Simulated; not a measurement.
# Eu2Nb2Rh6, PBE: a self-consistent calculation at fixed positions

Program: an electronic-structure code (development build), plane waves with its own PAW datasets. The cell is disordered. It was generated, and needn't be a real material.

## Input

Lengths are in Å, energies in eV and positions fractional. Keys for the starting density, mixing and convergence are left out.

```yaml
crystal:
  lattice:
    - [4.881244, 0.703293, -0.947689]
    - [-0.311563, 5.921564, -1.035143]
    - [-0.26644, 0.79767, 5.616999]
  atoms:
    - { symbol: Eu, position: [0.820394, 0.879036, 0.673254] }
    - { symbol: Eu, position: [0.3519, 0.607594, 0.63599] }
    - { symbol: Nb, position: [0.846755, 0.432879, 0.503521] }
    - { symbol: Nb, position: [0.430676, 0.19613, 0.393802] }
    - { symbol: Rh, position: [0.21125, 0.15566, 0.742153] }
    - { symbol: Rh, position: [0.631969, 0.103796, 0.032554] }
    - { symbol: Rh, position: [0.497004, 0.501397, 0.116198] }
    - { symbol: Rh, position: [0.234903, 0.863643, 0.068625] }
    - { symbol: Rh, position: [0.857054, 0.747659, 0.216898] }
    - { symbol: Rh, position: [0.017207, 0.308371, 0.068948] }
kpoints:
  mp_grid: { grid: [4, 3, 3], shift: [0.5, 0.0, 0.5] }
magnetization:
  spin_polarized: false
scf:
  occupations: { method: fermi_dirac, width: 0.014 }
  lower_state_search: "off"
hamiltonian:
  pseudopotentials: { kind: paw }
  xc: pbe
basis:
  ecutwfc: 420
```

## Result

- Free energy: -65038.1225 eV per cell, -6503.8122 eV per atom (its zero depends on the PAW datasets)
- Energy extrapolated to zero smearing: -65038.1047 eV per cell
- Valence electrons: 162
- k-points at the start of the run: 18
- Spin: not polarised

Electrons near each atom are the smooth valence density's integral over a sphere (radii in Å: Eu 1.40, Nb 1.40, Rh 1.40). The spheres may overlap, only waves up to 11 Å⁻¹ are summed, and the values aren't ionic charges.

| Atom | Electrons |
|---|---|
| Eu 1 | 15.28 |
| Eu 2 | 15.16 |
| Nb 3 | 11.80 |
| Nb 4 | 11.81 |
| Rh 5 | 16.81 |
| Rh 6 | 16.81 |
| Rh 7 | 16.76 |
| Rh 8 | 16.58 |
| Rh 9 | 16.59 |
| Rh 10 | 16.55 |

Long-wave Fourier components of the smooth valence density, as its integral over the cell times exp(-iG·r), in electrons:

| h k l | d, Å | Re | Im |
|---|---|---|---|
| 0 1 0 | 5.976 | 2.41 | -4.83 |
| 0 0 1 | 5.550 | 19.8 | -8.15 |
| 1 0 0 | 4.874 | -1.59 | -2.77 |
| 1 0 -1 | 4.117 | -14.0 | -8.26 |
| 0 1 -1 | 4.075 | 8.69 | -16.2 |
| 0 1 1 | 4.058 | 14.4 | 6.03 |
| 1 1 0 | 4.013 | -2.43 | 4.37 |
| 1 -1 0 | 3.579 | 13.4 | -3.61 |
| 1 1 -1 | 3.563 | 7.20 | -5.67 |
| 1 0 1 | 3.331 | 11.8 | -0.23 |
| 1 -1 -1 | 3.240 | 7.31 | -4.37 |
| 1 1 1 | 3.010 | 12.6 | -5.12 |
| 0 2 0 | 2.988 | -8.85 | -1.92 |
| 1 -1 1 | 2.818 | -23.4 | 11.6 |

This state isn't known to be the ground state.
